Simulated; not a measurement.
# RbLuS2, r2SCAN: a self-consistent calculation at fixed positions

Program: an electronic-structure code (development build), plane waves with its own PAW datasets. The cell is a known structure type with other elements put in, then strained and with its atoms displaced. It was generated, and needn't be a real material.

## Input

Lengths are in Å, energies in eV and positions fractional. Keys for the starting density, mixing and convergence are left out.

```yaml
crystal:
  lattice:
    - [1.89382, 3.280769, -0.000663]
    - [-1.888823, 3.277885, 0.002088]
    - [-0.007089, -2.184592, 7.460866]
  atoms:
    - { symbol: Rb, position: [0.982589, 0.045473, 0.990133] }
    - { symbol: Lu, position: [0.558682, 0.478374, 0.499411] }
    - { symbol: S, position: [0.242514, 0.2212, 0.693285] }
    - { symbol: S, position: [0.8197, 0.737544, 0.319695] }
kpoints:
  mp_grid: { grid: [6, 6, 3], shift: [0.5, 0.0, 0.0] }
magnetization:
  spin_polarized: false
scf:
  occupations: { method: fermi_dirac }
  lower_state_search: "off"
hamiltonian:
  pseudopotentials: { kind: paw }
  xc: r2scan
basis:
  ecutwfc: 500
```

## Result

- Free energy: -19841.2525 eV per cell, -4960.3131 eV per atom (its zero depends on the PAW datasets)
- Energy extrapolated to zero smearing: -19841.2525 eV per cell
- Valence electrons: 46
- k-points at the start of the run: 54
- Spin: not polarised

Electrons near each atom are the smooth valence density's integral over a sphere (radii in Å: Rb 1.40, Lu 1.40, S 1.32). The spheres may overlap, only waves up to 11 Å⁻¹ are summed, and the values aren't ionic charges.

| Atom | Electrons |
|---|---|
| Rb 1 | 7.52 |
| Lu 2 | 23.06 |
| S 3 | 5.56 |
| S 4 | 5.57 |

Long-wave Fourier components of the smooth valence density, as its integral over the cell times exp(-iG·r), in electrons:

| h k l | d, Å | Re | Im |
|---|---|---|---|
| 0 0 1 | 7.461 | -19.6 | 0.57 |
| 0 0 2 | 3.731 | 19.2 | 1.21 |
| 1 1 -1 | 3.244 | -12.3 | 3.11 |
| 1 0 0 | 3.244 | -10.7 | 6.68 |
| 0 1 0 | 3.241 | -13.0 | -3.69 |
| 1 0 -1 | 3.147 | 15.1 | -5.34 |
| 1 1 0 | 3.147 | 15.9 | -4.50 |
| 0 1 -1 | 3.142 | 16.2 | -0.12 |
| 1 1 -2 | 2.829 | 24.1 | -5.00 |
| 0 1 1 | 2.828 | 24.6 | 1.83 |
| 1 0 1 | 2.828 | 23.1 | -6.19 |
| 1 0 -2 | 2.647 | -9.11 | 5.58 |
| 1 1 1 | 2.646 | -9.36 | 2.94 |
| 0 1 -2 | 2.641 | -9.79 | -2.81 |

This state isn't known to be the ground state.
